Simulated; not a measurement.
# ITmO4In2, r2SCAN +U: a self-consistent calculation at fixed positions

Program: an electronic-structure code (development build), plane waves with its own PAW datasets. The cell is a known structure type with other elements put in, at an estimated volume. It was generated, and needn't be a real material.

## Input

Lengths are in Å, energies in eV and positions fractional. Keys for the starting density, mixing and convergence are left out.

```yaml
crystal:
  lattice:
    - [3.809321, 0.0, 0.0]
    - [0.0, 3.809321, 0.0]
    - [0.0, 0.0, 9.372233]
  atoms:
    - { symbol: I, position: [0.0, 0.0, 0.5] }
    - { symbol: Tm, position: [0.0, 0.0, 0.0] }
    - { symbol: O, position: [0.5, 0.0, 0.862] }
    - { symbol: O, position: [0.0, 0.5, 0.862] }
    - { symbol: O, position: [0.5, 0.0, 0.138] }
    - { symbol: O, position: [0.0, 0.5, 0.138] }
    - { symbol: In, position: [0.5, 0.5, 0.7423] }
    - { symbol: In, position: [0.5, 0.5, 0.2577] }
kpoints:
  mp_grid: { grid: [5, 5, 2], shift: [0.5, 0.5, 0.0] }
magnetization:
  spin_polarized: false
scf:
  occupations: { method: fermi_dirac }
hamiltonian:
  pseudopotentials: { kind: paw }
  xc: r2scan
  hubbard:
    projectors: all-electron-ortho-atomic
    sites: [{ species: Tm, l: f, u_eff: 4.82 }]
basis:
  ecutwfc: 500
```

## Result

- Free energy: -33950.5503 eV per cell, -4243.8188 eV per atom (its zero depends on the PAW datasets)
- Energy extrapolated to zero smearing: -33950.5330 eV per cell
- Valence electrons: 90
- k-points at the start of the run: 12
- Spin: not polarised

Electrons near each atom are the smooth valence density's integral over a sphere (radii in Å: I 1.40, Tm 1.40, O 0.95, In 1.40). The spheres may overlap, only waves up to 11 Å⁻¹ are summed, and the values aren't ionic charges.

| Atom | Electrons |
|---|---|
| I 1 | 15.11 |
| Tm 2 | 20.92 |
| O 3 | 5.69 |
| O 4 | 5.69 |
| O 5 | 5.69 |
| O 6 | 5.69 |
| In 7 | 11.32 |
| In 8 | 11.32 |

Eigenvalues of the Hubbard occupation matrices (for one spin):

- Tm 2 4f: 0.08 1.00 1.00 1.00 1.00 1.00 1.00

Long-wave Fourier components of the smooth valence density, as its integral over the cell times exp(-iG·r), in electrons:

| h k l | d, Å | Re | Im |
|---|---|---|---|
| 0 0 1 | 9.372 | 20.0 | 0.00 |
| 0 0 2 | 4.686 | 9.03 | 0.00 |
| 0 1 0 | 3.809 | 12.1 | 0.00 |
| 1 0 0 | 3.809 | 12.1 | 0.00 |
| 0 1 1 | 3.529 | 6.40 | 0.00 |
| 0 1 -1 | 3.529 | 6.40 | 0.00 |
| 1 0 1 | 3.529 | 6.40 | 0.00 |
| 1 0 -1 | 3.529 | 6.40 | 0.00 |
| 0 0 3 | 3.124 | -8.43 | 0.00 |
| 0 1 2 | 2.956 | 40.2 | 0.00 |
| 0 1 -2 | 2.956 | 40.2 | 0.00 |
| 1 0 2 | 2.956 | 40.2 | 0.00 |
| 1 0 -2 | 2.956 | 40.2 | 0.00 |
| 1 1 0 | 2.694 | 20.5 | 0.00 |

This state isn't known to be the ground state.
